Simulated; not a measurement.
# BaSm2O5, PBE: a self-consistent calculation at fixed positions

Program: an electronic-structure code (development build), plane waves with its own PAW datasets. The cell is a crystal's, with a point defect. It was generated, and needn't be a real material.

## Input

Lengths are in Å, energies in eV and positions fractional. Keys for the starting density, mixing and convergence are left out.

```yaml
crystal:
  lattice:
    - [0.051151, 5.660317, 0.034472]
    - [3.717548, 0.033139, -0.033601]
    - [1.935375, 2.812814, -5.896865]
  atoms:
    - { symbol: Ba, position: [0.999192, 0.995486, 0.00364] }
    - { symbol: Sm, position: [0.705122, 0.20775, 0.593746] }
    - { symbol: Sm, position: [0.291749, 0.8174, 0.402877] }
    - { symbol: O, position: [0.115604, 0.349528, 0.290016] }
    - { symbol: O, position: [0.595012, 0.353736, 0.293618] }
    - { symbol: O, position: [0.880425, 0.64233, 0.703511] }
    - { symbol: O, position: [0.410029, 0.65197, 0.706104] }
    - { symbol: O, position: [0.494656, 0.998013, 0.003734] }
kpoints:
  mp_grid: { grid: [4, 5, 3], shift: [0.5, 0.5, 0.5] }
magnetization:
  spin_polarized: false
scf:
  occupations: { method: fermi_dirac }
  lower_state_search: "off"
hamiltonian:
  pseudopotentials: { kind: paw }
  xc: pbe
basis:
  ecutwfc: 420
```

## Result

- Free energy: -25275.7774 eV per cell, -3159.4722 eV per atom (its zero depends on the PAW datasets)
- Energy extrapolated to zero smearing: -25275.1647 eV per cell
- Valence electrons: 72
- k-points at the start of the run: 30
- Spin: not polarised

Electrons near each atom are the smooth valence density's integral over a sphere (radii in Å: Ba 1.40, Sm 1.40, O 0.95). The spheres may overlap, only waves up to 11 Å⁻¹ are summed, and the values aren't ionic charges.

| Atom | Electrons |
|---|---|
| Ba 1 | 7.36 |
| Sm 2 | 13.79 |
| Sm 3 | 13.79 |
| O 4 | 5.59 |
| O 5 | 5.57 |
| O 6 | 5.59 |
| O 7 | 5.57 |
| O 8 | 5.46 |

Long-wave Fourier components of the smooth valence density, as its integral over the cell times exp(-iG·r), in electrons:

| h k l | d, Å | Re | Im |
|---|---|---|---|
| 0 0 1 | 5.896 | -14.8 | -0.60 |
| 1 0 0 | 5.126 | -6.83 | 0.03 |
| 1 0 1 | 5.078 | -8.08 | -0.77 |
| 0 1 1 | 3.563 | 2.30 | -0.55 |
| 0 1 0 | 3.527 | 4.12 | -0.39 |
| 1 0 -1 | 3.247 | 14.8 | -0.16 |
| 1 0 2 | 3.210 | 15.2 | 0.17 |
| 1 1 1 | 3.133 | -17.3 | 1.01 |
| 1 -1 0 | 3.081 | -17.3 | -1.75 |
| 0 0 2 | 2.948 | -1.16 | -0.55 |
| 2 0 1 | 2.830 | 6.37 | 0.52 |
| 1 1 2 | 2.776 | 11.7 | 0.24 |
| 1 1 0 | 2.757 | 11.3 | -1.58 |
| 1 -1 -1 | 2.755 | 12.1 | 1.17 |

This state isn't known to be the ground state.
